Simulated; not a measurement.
# SO4Ni, r2SCAN +U with spin-orbit coupling: a self-consistent calculation at fixed positions

Program: an electronic-structure code (development build), plane waves with its own PAW datasets. The cell is a known structure type with other elements put in, at an estimated volume. It was generated, and needn't be a real material.

## Input

Lengths are in Å, energies in eV and positions fractional. Keys for the starting density, mixing and convergence are left out.

```yaml
crystal:
  lattice:
    - [0.0, 3.475252, 3.475252]
    - [3.475252, 0.0, 3.475252]
    - [3.475252, 3.475252, 0.0]
  atoms:
    - { symbol: S, position: [0.0, 0.0, 0.0] }
    - { symbol: O, position: [0.88, 0.88, 0.88] }
    - { symbol: O, position: [0.88, 0.88, 0.36] }
    - { symbol: O, position: [0.36, 0.88, 0.88] }
    - { symbol: O, position: [0.88, 0.36, 0.88] }
    - { symbol: Ni, position: [0.75, 0.75, 0.75], spin: 2, spin_axis: [0.0, 0.70711, 0.70711] }
kpoints:
  mp_grid: { grid: [5, 5, 5], shift: [0.0, 0.0, 0.0] }
magnetization:
  noncollinear: true
  spin_orbit: true
scf:
  occupations: { method: fermi_dirac, width: 0.0418 }
hamiltonian:
  pseudopotentials: { kind: paw_fr }
  xc: r2scan
  hubbard:
    projectors: all-electron-ortho-atomic
    sites: [{ species: Ni, l: d, u_eff: 6.64 }]
basis:
  ecutwfc: 500
```

## Result

- Free energy: -9011.9075 eV per cell, -1501.9846 eV per atom (its zero depends on the PAW datasets)
- Energy extrapolated to zero smearing: -9011.9075 eV per cell
- Valence electrons: 48
- k-points at the start of the run: 45
- Spin: spinor wavefunctions
- Total spin moment of the cell: about (0.0, 1.4, 1.4) μB

Electrons near each atom are the smooth valence density's integral over a sphere (radii in Å: S 1.32, O 0.95, Ni 1.38). The spheres may overlap, only waves up to 11 Å⁻¹ are summed, and the values aren't ionic charges. The spin moments are the program's own, under a smooth weight round each atom that overlaps its neighbours', so an atom can show some of a neighbour's spin and they needn't add up to the total.

| Atom | Electrons | Spin moment (x, y, z), μB |
|---|---|---|
| S 1 | 10.86 | 0.00, 0.07, 0.07 |
| O 2 | 6.32 | 0.00, 0.23, 0.23 |
| O 3 | 6.33 | 0.00, 0.24, 0.24 |
| O 4 | 6.32 | 0.00, 0.23, 0.23 |
| O 5 | 6.33 | 0.00, 0.24, 0.24 |
| Ni 6 | 22.16 | 0.00, 1.18, 1.18 |

Eigenvalues of the Hubbard occupation matrices (spin and orbital together):

- Ni 6 3d: 0.15 0.15 0.97 0.97 0.98 0.98 0.98 0.99 0.99 0.99

Long-wave Fourier components of the smooth valence density, as the integral over the cell of the density times exp(-iG·r), in electrons:

| h k l | d, Å | Re | Im |
|---|---|---|---|
| 0 1 0 | 4.013 | 11.3 | 21.6 |
| 1 0 0 | 4.013 | 11.3 | 21.6 |
| 0 0 1 | 4.013 | 11.3 | 21.6 |
| 1 1 1 | 4.013 | 11.3 | -21.6 |
| 0 1 1 | 3.475 | -10.2 | 0.05 |
| 1 0 1 | 3.475 | -10.2 | 0.00 |
| 1 1 0 | 3.475 | -10.2 | 0.00 |
| 0 1 -1 | 2.457 | 13.5 | 0.00 |
| 1 0 -1 | 2.457 | 13.5 | 0.02 |
| 1 -1 0 | 2.457 | 13.5 | 0.02 |
| 1 2 1 | 2.457 | 13.5 | -0.02 |
| 2 1 1 | 2.457 | 13.6 | 0.00 |
| 1 1 2 | 2.457 | 13.5 | -0.02 |
| 0 2 1 | 2.096 | -3.60 | -6.09 |

A later search on this cell and these settings reached a state 3.3 meV per atom lower, so the state above isn't the ground state.
